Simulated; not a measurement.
# PSi, PBE: a self-consistent calculation at fixed positions

Program: an electronic-structure code (development build), plane waves with its own PAW datasets. The cell is a known structure type with other elements put in, at an estimated volume. It was generated, and needn't be a real material.

## Input

Lengths are in Å, energies in eV and positions fractional. Keys for the starting density, mixing and convergence are left out.

```yaml
crystal:
  lattice:
    - [0.0, 2.551875, 2.551875]
    - [2.551875, 0.0, 2.551875]
    - [2.551875, 2.551875, 0.0]
  atoms:
    - { symbol: P, position: [0.25, 0.25, 0.25] }
    - { symbol: Si, position: [0.0, 0.0, 0.0] }
kpoints:
  mp_grid: { grid: [6, 6, 6], shift: [0.0, 0.0, 0.0] }
magnetization:
  spin_polarized: false
scf:
  occupations: { method: fermi_dirac, width: 0.0384 }
  lower_state_search: "off"
hamiltonian:
  pseudopotentials: { kind: paw }
  xc: pbe
basis:
  ecutwfc: 420
```

## Result

- Free energy: -1390.9687 eV per cell, -695.4844 eV per atom (its zero depends on the PAW datasets)
- Energy extrapolated to zero smearing: -1390.9641 eV per cell
- Valence electrons: 9
- k-points at the start of the run: 16
- Spin: not polarised

Electrons near each atom are the smooth valence density's integral over a sphere (radii in Å: P 1.39, Si 1.40). The spheres may overlap, only waves up to 11 Å⁻¹ are summed, and the values aren't ionic charges.

| Atom | Electrons |
|---|---|
| P 1 | 5.09 |
| Si 2 | 3.93 |

Long-wave Fourier components of the smooth valence density, as the integral over the cell of the density times exp(-iG·r), in electrons:

| h k l | d, Å | Re | Im |
|---|---|---|---|
| 0 0 1 | 2.947 | 1.01 | -1.72 |
| 0 1 0 | 2.947 | 1.01 | -1.72 |
| 1 0 0 | 2.947 | 1.01 | -1.72 |
| 1 1 1 | 2.947 | 1.01 | 1.72 |
| 0 1 1 | 2.552 | -0.57 | 0.00 |
| 1 0 1 | 2.552 | -0.57 | 0.00 |
| 1 1 0 | 2.552 | -0.57 | 0.00 |
| 0 1 2 | 1.539 | -0.24 | -0.23 |
| 0 2 1 | 1.539 | -0.24 | -0.23 |
| 1 0 2 | 1.539 | -0.24 | -0.23 |
| 1 1 -1 | 1.539 | -0.24 | 0.23 |
| 1 2 0 | 1.539 | -0.24 | -0.23 |
| 1 2 2 | 1.539 | -0.24 | 0.23 |
| 1 -1 1 | 1.539 | -0.24 | 0.23 |

This state isn't known to be the ground state.
